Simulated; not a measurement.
# Ti2O6Y2, PBE: a self-consistent calculation at fixed positions

Program: an electronic-structure code (development build), plane waves with its own PAW datasets. The cell is a known structure type with other elements put in, at an estimated volume. It was generated, and needn't be a real material.

## Input

Lengths are in Å, energies in eV and positions fractional. Keys for the starting density, mixing and convergence are left out.

```yaml
crystal:
  lattice:
    - [4.01073134, 0.0, 0.0]
    - [0.0, 4.01073134, 0.0]
    - [0.0, 0.0, 8.02146269]
  atoms:
    - { symbol: Ti, position: [0.0, 0.0, 0.0], spin: 1.0 }
    - { symbol: Ti, position: [0.0, 0.0, 0.5], spin: 1.0 }
    - { symbol: O, position: [0.5, 0.0, 0.0] }
    - { symbol: O, position: [0.5, 0.0, 0.5] }
    - { symbol: O, position: [0.0, 0.5, 0.0] }
    - { symbol: O, position: [0.0, 0.5, 0.5] }
    - { symbol: O, position: [0.0, 0.0, 0.25] }
    - { symbol: O, position: [0.0, 0.0, 0.75] }
    - { symbol: "Y", position: [0.5, 0.5, 0.25] }
    - { symbol: "Y", position: [0.5, 0.5, 0.75] }
kpoints:
  mp_grid: { grid: [5, 5, 3], shift: [0.5, 0.5, 0.0] }
magnetization:
  spin_polarized: true
scf:
  occupations: { method: gaussian, width: 0.0193 }
hamiltonian:
  pseudopotentials: { kind: paw }
  xc: pbe
basis:
  ecutwfc: 420
```

## Result

- Free energy: -16115.4552 eV per cell, -1611.5455 eV per atom (its zero depends on the PAW datasets)
- Energy extrapolated to zero smearing: -16115.4549 eV per cell
- Valence electrons: 82
- k-points at the start of the run: 12
- Spin: collinear
- Total spin moment of the cell: about 0.2 μB

Electrons near each atom are the smooth valence density's integral over a sphere (radii in Å: Ti 1.40, O 0.95, Y 1.40). The spheres may overlap, only waves up to 11 Å⁻¹ are summed, and the values aren't ionic charges. The spin moments are the program's own, from other spheres that don't overlap.

| Atom | Electrons | Spin moment, μB |
|---|---|---|
| Ti 1 | 11.78 | 0.08 |
| Ti 2 | 11.78 | 0.08 |
| O 3 | 5.67 | 0.00 |
| O 4 | 5.67 | 0.00 |
| O 5 | 5.67 | 0.00 |
| O 6 | 5.67 | 0.00 |
| O 7 | 5.67 | 0.00 |
| O 8 | 5.67 | 0.00 |
| Y 9 | 8.58 | 0.00 |
| Y 10 | 8.58 | 0.00 |

Long-wave Fourier components of the smooth valence density, as the integral over the cell of the density times exp(-iG·r), in electrons:

| h k l | d, Å | Re | Im |
|---|---|---|---|
| 0 0 2 | 4.011 | 14.3 | 0.00 |
| 0 1 0 | 4.011 | 14.3 | 0.00 |
| 1 0 0 | 4.011 | 14.3 | 0.00 |
| 0 1 2 | 2.836 | 14.9 | 0.00 |
| 0 1 -2 | 2.836 | 14.9 | 0.00 |
| 1 0 2 | 2.836 | 14.9 | 0.00 |
| 1 0 -2 | 2.836 | 14.9 | 0.00 |
| 1 1 0 | 2.836 | 14.8 | 0.00 |
| 1 -1 0 | 2.836 | 14.8 | 0.00 |
| 1 1 2 | 2.316 | -17.7 | 0.00 |
| 1 1 -2 | 2.316 | -17.7 | 0.00 |
| 1 -1 2 | 2.316 | -17.7 | 0.00 |
| 1 -1 -2 | 2.316 | -17.7 | 0.00 |
| 0 0 4 | 2.005 | 33.5 | 0.00 |

This state isn't known to be the ground state.
